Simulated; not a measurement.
# Te3YB, revPBE: a self-consistent calculation at fixed positions

Program: an electronic-structure code (development build), plane waves with its own PAW datasets. The cell is a known structure type with other elements put in, at an estimated volume. It was generated, and needn't be a real material.

## Input

Lengths are in Å, energies in eV and positions fractional. Keys for the starting density, mixing and convergence are left out.

```yaml
crystal:
  lattice:
    - [5.080836, 0.0, 0.0]
    - [0.0, 5.080836, 0.0]
    - [0.0, 0.0, 5.080836]
  atoms:
    - { symbol: Te, position: [0.0, 0.5, 0.5] }
    - { symbol: Te, position: [0.5, 0.0, 0.5] }
    - { symbol: Te, position: [0.5, 0.5, 0.0] }
    - { symbol: "Y", position: [0.0, 0.0, 0.0] }
    - { symbol: B, position: [0.5, 0.5, 0.5] }
kpoints:
  mp_grid: { grid: [4, 4, 4], shift: [0.5, 0.5, 0.5] }
magnetization:
  spin_polarized: false
scf:
  occupations: { method: methfessel_paxton, width: 0.2127 }
  lower_state_search: "off"
hamiltonian:
  pseudopotentials: { kind: paw }
  xc: revpbe
basis:
  ecutwfc: 420
```

## Result

- Free energy: -24968.5207 eV per cell, -4993.7041 eV per atom (its zero depends on the PAW datasets)
- Energy extrapolated to zero smearing: -24968.5134 eV per cell
- Valence electrons: 62
- k-points at the start of the run: 4
- Spin: not polarised

Electrons near each atom are the smooth valence density's integral over a sphere (radii in Å: Te 1.40, Y 1.40, B 1.15). The spheres may overlap, only waves up to 11 Å⁻¹ are summed, and the values aren't ionic charges.

| Atom | Electrons |
|---|---|
| Te 1 | 14.06 |
| Te 2 | 14.06 |
| Te 3 | 14.06 |
| Y 4 | 8.59 |
| B 5 | 2.48 |

Long-wave Fourier components of the smooth valence density, as its integral over the cell times exp(-iG·r), in electrons:

| h k l | d, Å | Re | Im |
|---|---|---|---|
| 0 0 1 | 5.081 | -7.32 | 0.00 |
| 0 1 0 | 5.081 | -7.32 | 0.00 |
| 1 0 0 | 5.081 | -7.32 | 0.00 |
| 0 1 1 | 3.593 | -3.00 | 0.00 |
| 0 1 -1 | 3.593 | -3.00 | 0.00 |
| 1 0 1 | 3.593 | -3.00 | 0.00 |
| 1 0 -1 | 3.593 | -3.00 | 0.00 |
| 1 1 0 | 3.593 | -3.00 | 0.00 |
| 1 -1 0 | 3.593 | -3.00 | 0.00 |
| 1 1 1 | 2.933 | 31.2 | 0.00 |
| 1 1 -1 | 2.933 | 31.2 | 0.00 |
| 1 -1 1 | 2.933 | 31.2 | 0.00 |
| 1 -1 -1 | 2.933 | 31.2 | 0.00 |
| 0 0 2 | 2.540 | 29.0 | 0.00 |

This state isn't known to be the ground state.
